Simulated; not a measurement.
# As2C6N6, a composed functional: a self-consistent calculation at fixed positions

Program: an electronic-structure code (development build), plane waves with its own PAW datasets. The cell matches entry 2310572 of the Crystallography Open Database, at 1.003 times its volume per atom.

## Input

Lengths are in Å, energies in eV and positions fractional. Keys for the starting density, mixing and convergence are left out.

```yaml
crystal:
  lattice:
    - [4.599194, 3.453149, 0.0]
    - [4.599194, -3.453149, 0.0]
    - [1.734151, 0.0, -8.758107]
  atoms:
    - { symbol: As, position: [0.2904, 0.2904, 0.7384] }
    - { symbol: As, position: [0.7096, 0.7096, 0.2616] }
    - { symbol: C, position: [0.439, 0.019, 0.638] }
    - { symbol: C, position: [0.981, 0.561, 0.362] }
    - { symbol: "N", position: [0.379, 0.987, 0.051] }
    - { symbol: "N", position: [0.013, 0.621, 0.949] }
    - { symbol: C, position: [0.99, 0.236, 0.745] }
    - { symbol: C, position: [0.764, 0.01, 0.255] }
    - { symbol: "N", position: [0.795, 0.221, 0.755] }
    - { symbol: "N", position: [0.779, 0.205, 0.245] }
    - { symbol: "N", position: [0.515, 0.861, 0.557] }
    - { symbol: "N", position: [0.139, 0.485, 0.443] }
    - { symbol: C, position: [0.348, 0.078, 0.93] }
    - { symbol: C, position: [0.922, 0.652, 0.07] }
kpoints:
  mp_grid: { grid: [4, 4, 2], shift: [0.0, 0.0, 0.5] }
magnetization:
  spin_polarized: false
scf:
  occupations: { method: fermi_dirac }
  lower_state_search: "off"
hamiltonian:
  pseudopotentials: { kind: paw }
  xc: { exchange: r2scan, correlation: pbe }
basis:
  ecutwfc: 500
```

## Result

- Free energy: -13536.9587 eV per cell, -966.9256 eV per atom (its zero depends on the PAW datasets)
- Energy extrapolated to zero smearing: -13536.9587 eV per cell
- Valence electrons: 84
- k-points at the start of the run: 10
- Spin: not polarised

Electrons near each atom are the smooth valence density's integral over a sphere (radii in Å: As 1.40, C 1.06, N 1.02). The spheres may overlap, only waves up to 11 Å⁻¹ are summed, and the values aren't ionic charges.

| Atom | Electrons |
|---|---|
| As 1 | 14.66 |
| As 2 | 14.66 |
| C 3 | 4.63 |
| C 4 | 4.63 |
| N 5 | 5.32 |
| N 6 | 5.32 |
| C 7 | 4.87 |
| C 8 | 4.87 |
| N 9 | 5.32 |
| N 10 | 5.32 |
| N 11 | 5.18 |
| N 12 | 5.18 |
| C 13 | 4.74 |
| C 14 | 4.74 |

Long-wave Fourier components of the smooth valence density, as its integral over the cell times exp(-iG·r), in electrons:

| h k l | d, Å | Re | Im |
|---|---|---|---|
| 0 0 1 | 8.758 | 0.07 | 0.00 |
| 0 1 0 | 5.484 | -0.01 | -3.69 |
| 1 0 0 | 5.484 | -0.01 | 3.69 |
| 0 1 1 | 4.917 | 31.5 | 4.13 |
| 1 0 1 | 4.917 | 31.5 | -4.13 |
| 1 1 0 | 4.512 | -34.6 | 0.00 |
| 0 1 -1 | 4.419 | -23.1 | -2.50 |
| 1 0 -1 | 4.419 | -23.1 | 2.50 |
| 0 0 2 | 4.379 | -22.2 | 0.00 |
| 1 1 1 | 4.371 | -1.66 | 0.00 |
| 1 1 -1 | 3.727 | 3.54 | 0.00 |
| 0 1 2 | 3.638 | 0.04 | 5.05 |
| 1 0 2 | 3.638 | 0.04 | -5.05 |
| 1 1 2 | 3.500 | -4.79 | 0.00 |

This state isn't known to be the ground state.
